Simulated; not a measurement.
# CaSn3, r2SCAN: a self-consistent calculation at fixed positions

Program: an electronic-structure code (development build), plane waves with its own PAW datasets. The cell is strained, with displaced atoms. It was generated, and needn't be a real material.

## Input

Lengths are in Å, energies in eV and positions fractional. Keys for the starting density, mixing and convergence are left out.

```yaml
crystal:
  lattice:
    - [4.738929, 0.02064, 0.006697]
    - [0.02064, 4.737112, 0.01086]
    - [0.006697, 0.01086, 4.727856]
  atoms:
    - { symbol: Ca, position: [0.990833, 0.024077, 0.97956] }
    - { symbol: Sn, position: [0.993761, 0.507301, 0.505803] }
    - { symbol: Sn, position: [0.502161, 0.982561, 0.513657] }
    - { symbol: Sn, position: [0.472734, 0.507841, 0.999044] }
kpoints:
  mp_grid: { grid: [4, 4, 4], shift: [0.0, 0.5, 0.0] }
magnetization:
  spin_polarized: false
scf:
  occupations: { method: fermi_dirac }
  lower_state_search: "off"
hamiltonian:
  pseudopotentials: { kind: paw }
  xc: r2scan
basis:
  ecutwfc: 500
```

## Result

- Free energy: -19938.9848 eV per cell, -4984.7462 eV per atom (its zero depends on the PAW datasets)
- Energy extrapolated to zero smearing: -19938.9663 eV per cell
- Valence electrons: 52
- k-points at the start of the run: 32
- Spin: not polarised

Electrons near each atom are the smooth valence density's integral over a sphere (radii in Å: Ca 1.40, Sn 1.40). The spheres may overlap, only waves up to 11 Å⁻¹ are summed, and the values aren't ionic charges.

| Atom | Electrons |
|---|---|
| Ca 1 | 8.46 |
| Sn 2 | 12.19 |
| Sn 3 | 12.20 |
| Sn 4 | 12.19 |

Long-wave Fourier components of the smooth valence density, as the integral over the cell of the density times exp(-iG·r), in electrons:

| h k l | d, Å | Re | Im |
|---|---|---|---|
| 1 0 0 | 4.739 | -3.28 | -0.85 |
| 0 1 0 | 4.737 | -3.55 | 1.09 |
| 0 0 1 | 4.728 | -3.43 | 2.38 |
| 1 1 0 | 3.365 | -2.95 | -0.29 |
| 0 1 1 | 3.354 | -2.91 | -0.69 |
| 1 0 1 | 3.352 | -2.90 | -1.35 |
| 1 0 -1 | 3.342 | -2.77 | -1.94 |
| 0 1 -1 | 3.339 | -2.95 | -3.01 |
| 1 -1 0 | 3.336 | -3.13 | 3.53 |
| 1 1 1 | 2.748 | 27.6 | 0.89 |
| 1 1 -1 | 2.735 | 27.2 | 1.30 |
| 1 -1 -1 | 2.727 | 27.2 | 2.62 |
| 1 -1 1 | 2.724 | 26.7 | 2.18 |
| 2 0 0 | 2.369 | 23.2 | 2.98 |

This state isn't known to be the ground state.
